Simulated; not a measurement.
# K2TbLaTi2O8, PBE: a self-consistent calculation at fixed positions

Program: an electronic-structure code (development build), plane waves with its own PAW datasets. The cell is a crystal's, with a point defect. It was generated, and needn't be a real material.

## Input

Lengths are in Å, energies in eV and positions fractional. Keys for the starting density, mixing and convergence are left out.

```yaml
crystal:
  lattice:
    - [3.702109, 0.007111, -0.122243]
    - [0.007111, 3.799549, 0.013922]
    - [-0.428615, 0.048816, 13.476517]
  atoms:
    - { symbol: K, position: [0.267527, 0.234543, 0.589888] }
    - { symbol: K, position: [0.762428, 0.760597, 0.406103] }
    - { symbol: Tb, position: [0.252439, 0.218666, 0.889114], spin: 6.0 }
    - { symbol: La, position: [0.738228, 0.739934, 0.104888] }
    - { symbol: Ti, position: [0.74112, 0.766934, 0.73794], spin: 1.0 }
    - { symbol: Ti, position: [0.222729, 0.260791, 0.247846], spin: 1.0 }
    - { symbol: O, position: [0.726009, 0.241427, 0.771956] }
    - { symbol: O, position: [0.240665, 0.723595, 0.771867] }
    - { symbol: O, position: [0.23887, 0.738896, 0.22996] }
    - { symbol: O, position: [0.746682, 0.24849, 0.23452] }
    - { symbol: O, position: [0.226293, 0.268486, 0.385348] }
    - { symbol: O, position: [0.750076, 0.741605, 0.603967] }
    - { symbol: O, position: [0.261902, 0.24518, 0.067945] }
    - { symbol: O, position: [0.730982, 0.755887, 0.934865] }
kpoints:
  mp_grid: { grid: [5, 5, 2], shift: [0.0, 0.0, 0.5] }
magnetization:
  spin_polarized: true
scf:
  occupations: { method: fermi_dirac }
hamiltonian:
  pseudopotentials: { kind: paw }
  xc: pbe
basis:
  ecutwfc: 420
```

## Result

- Free energy: -28828.3948 eV per cell, -2059.1711 eV per atom (its zero depends on the PAW datasets)
- Energy extrapolated to zero smearing: -28828.3215 eV per cell
- Valence electrons: 120
- k-points at the start of the run: 25
- Spin: collinear
- Total spin moment of the cell: about 6.0 μB

Electrons near each atom are the smooth valence density's integral over a sphere (radii in Å: K 1.40, Tb 1.40, La 1.40, Ti 1.40, O 0.95). The spheres may overlap, only waves up to 11 Å⁻¹ are summed, and the values aren't ionic charges. The spin moments are the program's own, from other spheres that don't overlap.

| Atom | Electrons | Spin moment, μB |
|---|---|---|
| K 1 | 7.93 | 0.00 |
| K 2 | 7.93 | 0.00 |
| Tb 3 | 16.65 | 5.85 |
| La 4 | 8.31 | 0.00 |
| Ti 5 | 12.26 | 0.00 |
| Ti 6 | 12.62 | 0.00 |
| O 7 | 5.78 | 0.01 |
| O 8 | 5.79 | 0.01 |
| O 9 | 5.81 | 0.00 |
| O 10 | 5.84 | 0.00 |
| O 11 | 5.65 | 0.00 |
| O 12 | 5.66 | 0.00 |
| O 13 | 5.62 | 0.01 |
| O 14 | 5.61 | 0.02 |

Long-wave Fourier components of the smooth valence density, as its integral over the cell times exp(-iG·r), in electrons:

| h k l | d, Å | Re | Im |
|---|---|---|---|
| 0 0 1 | 13.455 | 11.6 | 4.72 |
| 0 0 2 | 6.727 | -21.8 | 6.98 |
| 0 0 3 | 4.485 | -5.34 | 7.49 |
| 0 1 0 | 3.799 | 2.19 | -7.60 |
| 1 0 0 | 3.696 | -0.27 | -7.65 |
| 0 1 1 | 3.664 | -7.14 | -2.93 |
| 0 1 -1 | 3.649 | 10.5 | -9.71 |
| 1 0 -1 | 3.625 | 6.78 | -3.22 |
| 1 0 1 | 3.507 | -10.2 | -10.4 |
| 0 0 4 | 3.364 | -1.28 | 2.35 |
| 1 0 -2 | 3.332 | -11.2 | -2.02 |
| 0 1 2 | 3.319 | 11.3 | 1.89 |
| 0 1 -2 | 3.298 | -8.64 | -2.28 |
| 1 0 2 | 3.154 | 7.83 | 0.88 |

This state isn't known to be the ground state. An open f shell has many self-consistent states, and a run often ends in a higher one.
